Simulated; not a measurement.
# Sc2Rh6, RPBE: a self-consistent calculation at fixed positions

Program: an electronic-structure code (development build), plane waves with its own PAW datasets. The cell is a known structure type with other elements put in, at an estimated volume. It was generated, and needn't be a real material.

## Input

Lengths are in Å, energies in eV and positions fractional. Keys for the starting density, mixing and convergence are left out.

```yaml
crystal:
  lattice:
    - [5.568579, 0.0, 0.0]
    - [-2.78429, 4.822535, 0.0]
    - [0.0, 0.0, 4.442201]
  atoms:
    - { symbol: Sc, position: [0.3333, 0.6667, 0.25] }
    - { symbol: Sc, position: [0.6666, 0.3333, 0.75] }
    - { symbol: Rh, position: [0.833, 0.666, 0.25] }
    - { symbol: Rh, position: [0.167, 0.833, 0.75] }
    - { symbol: Rh, position: [0.334, 0.167, 0.25] }
    - { symbol: Rh, position: [0.167, 0.334, 0.75] }
    - { symbol: Rh, position: [0.833, 0.167, 0.25] }
    - { symbol: Rh, position: [0.666, 0.833, 0.75] }
kpoints:
  mp_grid: { grid: [4, 4, 4], shift: [0.0, 0.0, 0.0] }
magnetization:
  spin_polarized: false
scf:
  occupations: { method: cold, width: 0.1912 }
  lower_state_search: "off"
hamiltonian:
  pseudopotentials: { kind: paw }
  xc: rpbe
basis:
  ecutwfc: 420
```

## Result

- Free energy: -42746.7512 eV per cell, -5343.3439 eV per atom (its zero depends on the PAW datasets)
- Energy extrapolated to zero smearing: -42746.7696 eV per cell
- Valence electrons: 124
- k-points at the start of the run: 21
- Spin: not polarised

Electrons near each atom are the smooth valence density's integral over a sphere (radii in Å: Sc 1.40, Rh 1.40). The spheres may overlap, only waves up to 11 Å⁻¹ are summed, and the values aren't ionic charges.

| Atom | Electrons |
|---|---|
| Sc 1 | 9.91 |
| Sc 2 | 9.91 |
| Rh 3 | 16.36 |
| Rh 4 | 16.36 |
| Rh 5 | 16.36 |
| Rh 6 | 16.36 |
| Rh 7 | 16.36 |
| Rh 8 | 16.36 |

Long-wave Fourier components of the smooth valence density, as the integral over the cell of the density times exp(-iG·r), in electrons:

| h k l | d, Å | Re | Im |
|---|---|---|---|
| 0 1 0 | 4.822 | 5.21 | 0.00 |
| 1 0 0 | 4.822 | 5.21 | 0.00 |
| 1 -1 0 | 4.822 | 5.21 | 0.00 |
| 0 1 1 | 3.267 | -8.15 | 0.00 |
| 0 1 -1 | 3.267 | 8.15 | 0.00 |
| 1 0 1 | 3.267 | 8.15 | 0.00 |
| 1 0 -1 | 3.267 | -8.15 | 0.00 |
| 1 -1 1 | 3.267 | -8.15 | 0.00 |
| 1 -1 -1 | 3.267 | 8.15 | 0.00 |
| 1 1 0 | 2.784 | -8.14 | 0.00 |
| 1 -2 0 | 2.784 | -8.14 | 0.00 |
| 2 -1 0 | 2.784 | -8.14 | 0.01 |
| 0 2 0 | 2.411 | -30.8 | 0.00 |
| 2 0 0 | 2.411 | -30.8 | 0.00 |

This state isn't known to be the ground state.
